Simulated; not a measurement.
# B2Ir3Er, a composed functional: a self-consistent calculation at fixed positions

Program: an electronic-structure code (development build), plane waves with its own PAW datasets. The cell is strained, with displaced atoms. It was generated, and needn't be a real material.

## Input

Lengths are in Å, energies in eV and positions fractional. Keys for the starting density, mixing and convergence are left out.

```yaml
crystal:
  lattice:
    - [5.268789, -0.219375, 0.17717]
    - [2.824589, -4.72993, 0.204949]
    - [-0.038293, 0.074297, -2.887877]
  atoms:
    - { symbol: B, position: [0.337248, 0.328126, 0.006285] }
    - { symbol: B, position: [0.683848, 0.65442, 0.980355] }
    - { symbol: Ir, position: [0.487063, 0.505972, 0.498148] }
    - { symbol: Ir, position: [0.994124, 0.508216, 0.485949] }
    - { symbol: Ir, position: [0.520536, 0.999625, 0.504971] }
    - { symbol: Er, position: [0.998295, 0.980888, 0.006739] }
kpoints:
  mp_grid: { grid: [4, 4, 6], shift: [0.5, 0.5, 0.5] }
magnetization:
  spin_polarized: false
scf:
  occupations: { method: fermi_dirac, width: 0.0808 }
  lower_state_search: "off"
hamiltonian:
  pseudopotentials: { kind: paw }
  xc: { exchange: { slater: 0.69, rpw86: 0.31 }, correlation: lyp }
basis:
  ecutwfc: 420
```

## Result

- Free energy: -47275.4132 eV per cell, -7879.2355 eV per atom (its zero depends on the PAW datasets)
- Energy extrapolated to zero smearing: -47275.2021 eV per cell
- Valence electrons: 79
- k-points at the start of the run: 48
- Spin: not polarised

Electrons near each atom are the smooth valence density's integral over a sphere (radii in Å: B 1.15, Ir 1.40, Er 1.40). The spheres may overlap, only waves up to 11 Å⁻¹ are summed, and the values aren't ionic charges.

| Atom | Electrons |
|---|---|
| B 1 | 3.77 |
| B 2 | 3.79 |
| Ir 3 | 16.65 |
| Ir 4 | 16.99 |
| Ir 5 | 16.75 |
| Er 6 | 20.39 |

Long-wave Fourier components of the smooth valence density, as its integral over the cell times exp(-iG·r), in electrons:

| h k l | d, Å | Re | Im |
|---|---|---|---|
| 1 1 0 | 4.731 | 2.37 | 4.92 |
| 0 1 0 | 4.604 | 2.37 | 3.27 |
| 1 0 0 | 4.411 | 2.92 | 1.44 |
| 0 0 1 | 2.882 | -11.8 | -1.15 |
| 1 2 0 | 2.749 | 6.50 | 4.02 |
| 2 1 0 | 2.626 | 6.32 | -1.77 |
| 1 -1 0 | 2.561 | 6.50 | -0.38 |
| 1 1 -1 | 2.535 | 19.6 | 0.38 |
| 0 1 -1 | 2.497 | 19.6 | 0.23 |
| 1 0 -1 | 2.429 | 19.3 | 0.94 |
| 1 0 1 | 2.398 | 18.8 | -1.85 |
| 1 1 1 | 2.394 | 18.9 | -0.02 |
| 0 1 1 | 2.393 | 18.7 | 1.15 |
| 2 2 0 | 2.365 | 33.0 | 1.75 |

This state isn't known to be the ground state.
